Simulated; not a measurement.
# Ga2H2I2, a composed functional: a self-consistent calculation at fixed positions

Program: an electronic-structure code (development build), plane waves with its own PAW datasets. The cell is a known structure type with other elements put in, at an estimated volume, with no exact symmetry. It was generated, and needn't be a real material.

## Input

Lengths are in Å, energies in eV and positions fractional. Keys for the starting density, mixing and convergence are left out.

```yaml
crystal:
  lattice:
    - [4.38626032, 0.00100125, -0.00229233]
    - [0.00100125, 4.38846854, 0.02564632]
    - [-0.00373441, 0.04178891, 7.11628713]
  atoms:
    - { symbol: Ga, position: [0.027511, 0.494001, 0.183398] }
    - { symbol: Ga, position: [0.466414, 0.996532, 0.817292] }
    - { symbol: H, position: [0.030529, 0.984523, 0.964937] }
    - { symbol: H, position: [0.507593, 0.467308, 0.018526] }
    - { symbol: I, position: [0.941027, 0.554343, 0.67694] }
    - { symbol: I, position: [0.449636, 0.054428, 0.3394] }
kpoints:
  mp_grid: { grid: [4, 4, 3], shift: [0.5, 0.0, 0.0] }
magnetization:
  spin_polarized: false
scf:
  occupations: { method: fermi_dirac }
  lower_state_search: "off"
hamiltonian:
  pseudopotentials: { kind: paw }
  xc: { exchange: rpw86, correlation: lda }
basis:
  ecutwfc: 420
```

## Result

- Free energy: -22980.2341 eV per cell, -3830.0390 eV per atom (its zero depends on the PAW datasets)
- Energy extrapolated to zero smearing: -22980.1583 eV per cell
- Valence electrons: 62
- k-points at the start of the run: 24
- Spin: not polarised

Electrons near each atom are the smooth valence density's integral over a sphere (radii in Å: Ga 1.40, H 0.66, I 1.40). The spheres may overlap, only waves up to 11 Å⁻¹ are summed, and the values aren't ionic charges.

| Atom | Electrons |
|---|---|
| Ga 1 | 11.56 |
| Ga 2 | 11.55 |
| H 3 | 0.57 |
| H 4 | 0.57 |
| I 5 | 15.08 |
| I 6 | 15.09 |

Long-wave Fourier components of the smooth valence density, as its integral over the cell times exp(-iG·r), in electrons:

| h k l | d, Å | Re | Im |
|---|---|---|---|
| 0 0 1 | 7.116 | -3.29 | 0.83 |
| 0 1 0 | 4.388 | 0.00 | -0.27 |
| 1 0 0 | 4.386 | -0.18 | -3.50 |
| 0 1 1 | 3.755 | -8.53 | -0.90 |
| 1 0 -1 | 3.736 | 7.72 | -3.57 |
| 1 0 1 | 3.732 | -5.56 | 0.31 |
| 0 1 -1 | 3.716 | 6.52 | 1.26 |
| 0 0 2 | 3.558 | -23.5 | 1.44 |
| 1 1 0 | 3.103 | -37.4 | -0.88 |
| 1 -1 0 | 3.102 | -32.7 | -13.5 |
| 1 -1 -1 | 2.853 | -2.26 | 5.70 |
| 1 1 1 | 2.852 | 7.13 | -0.57 |
| 1 1 -1 | 2.837 | 0.29 | -0.07 |
| 1 -1 1 | 2.834 | 5.40 | 5.57 |

This state isn't known to be the ground state.
